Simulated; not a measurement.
# K2NaAlCl6, a composed functional: a self-consistent calculation at fixed positions

Program: an electronic-structure code (development build), plane waves with its own PAW datasets. The cell is a known structure type with other elements put in, then strained and with its atoms displaced. It was generated, and needn't be a real material.

## Input

Lengths are in Å, energies in eV and positions fractional. Keys for the starting density, mixing and convergence are left out.

```yaml
crystal:
  lattice:
    - [0.107076, 4.611416, 4.819826]
    - [4.696254, 0.065138, 4.861763]
    - [4.78009, 4.73719, -0.018698]
  atoms:
    - { symbol: K, position: [0.322959, 0.180816, 0.241375] }
    - { symbol: K, position: [0.787788, 0.76049, 0.710249] }
    - { symbol: Na, position: [0.519074, 0.524013, 0.462936] }
    - { symbol: Al, position: [0.961945, 0.023684, 0.990083] }
    - { symbol: Cl, position: [0.760083, 0.212836, 0.251703] }
    - { symbol: Cl, position: [0.238771, 0.830725, 0.195068] }
    - { symbol: Cl, position: [0.203492, 0.785711, 0.765072] }
    - { symbol: Cl, position: [0.752697, 0.254452, 0.782652] }
    - { symbol: Cl, position: [0.227189, 0.239238, 0.785515] }
    - { symbol: Cl, position: [0.841658, 0.753973, 0.214838] }
kpoints:
  mp_grid: { grid: [2, 2, 2], shift: [0, 0, 0] }
magnetization:
  spin_polarized: false
scf:
  occupations: { method: gaussian, width: 0.0651 }
hamiltonian:
  pseudopotentials: { kind: paw }
  xc: { exchange: pbe, correlation: pbe, exx: { coeff: 0.092 } }
basis:
  ecutwfc: 420
```

## Result

The hybrid ran on the mesh above. Its free energy and density were then corrected to a 4×4×3 mesh, by adding the change that a PBE run showed between the two meshes.

- Free energy: -11593.8619 eV per cell, -1159.3862 eV per atom (its zero depends on the PAW datasets)
- Valence electrons: 72
- k-points at the start of the run: 8
- Spin: not polarised

Electrons near each atom are the smooth valence density's integral over a sphere (radii in Å: K 1.40, Na 1.40, Al 1.40, Cl 1.28). The spheres may overlap, only waves up to 11 Å⁻¹ are summed, and the values aren't ionic charges.

| Atom | Electrons |
|---|---|
| K 1 | 7.86 |
| K 2 | 7.83 |
| Na 3 | 8.45 |
| Al 4 | 3.89 |
| Cl 5 | 6.42 |
| Cl 6 | 6.40 |
| Cl 7 | 6.39 |
| Cl 8 | 6.48 |
| Cl 9 | 6.33 |
| Cl 10 | 6.48 |

Long-wave Fourier components of the smooth valence density, as its integral over the cell times exp(-iG·r), in electrons:

| h k l | d, Å | Re | Im |
|---|---|---|---|
| 0 0 1 | 5.544 | -1.19 | -1.76 |
| 1 1 1 | 5.515 | -2.78 | -0.09 |
| 0 1 0 | 5.408 | 3.16 | 0.91 |
| 1 0 0 | 5.345 | -1.28 | 1.08 |
| 1 1 0 | 4.850 | 6.87 | 1.01 |
| 0 1 1 | 4.682 | 7.12 | -5.33 |
| 1 0 1 | 4.638 | 6.77 | 1.34 |
| 1 2 1 | 3.377 | 9.63 | -2.00 |
| 0 1 -1 | 3.374 | 10.9 | 0.24 |
| 1 1 2 | 3.365 | 10.6 | 2.18 |
| 1 0 -1 | 3.360 | 10.2 | -7.82 |
| 2 1 1 | 3.331 | 11.2 | 0.80 |
| 1 -1 0 | 3.230 | 8.90 | -9.33 |
| 1 1 -1 | 2.921 | -4.20 | 2.33 |

This state isn't known to be the ground state.
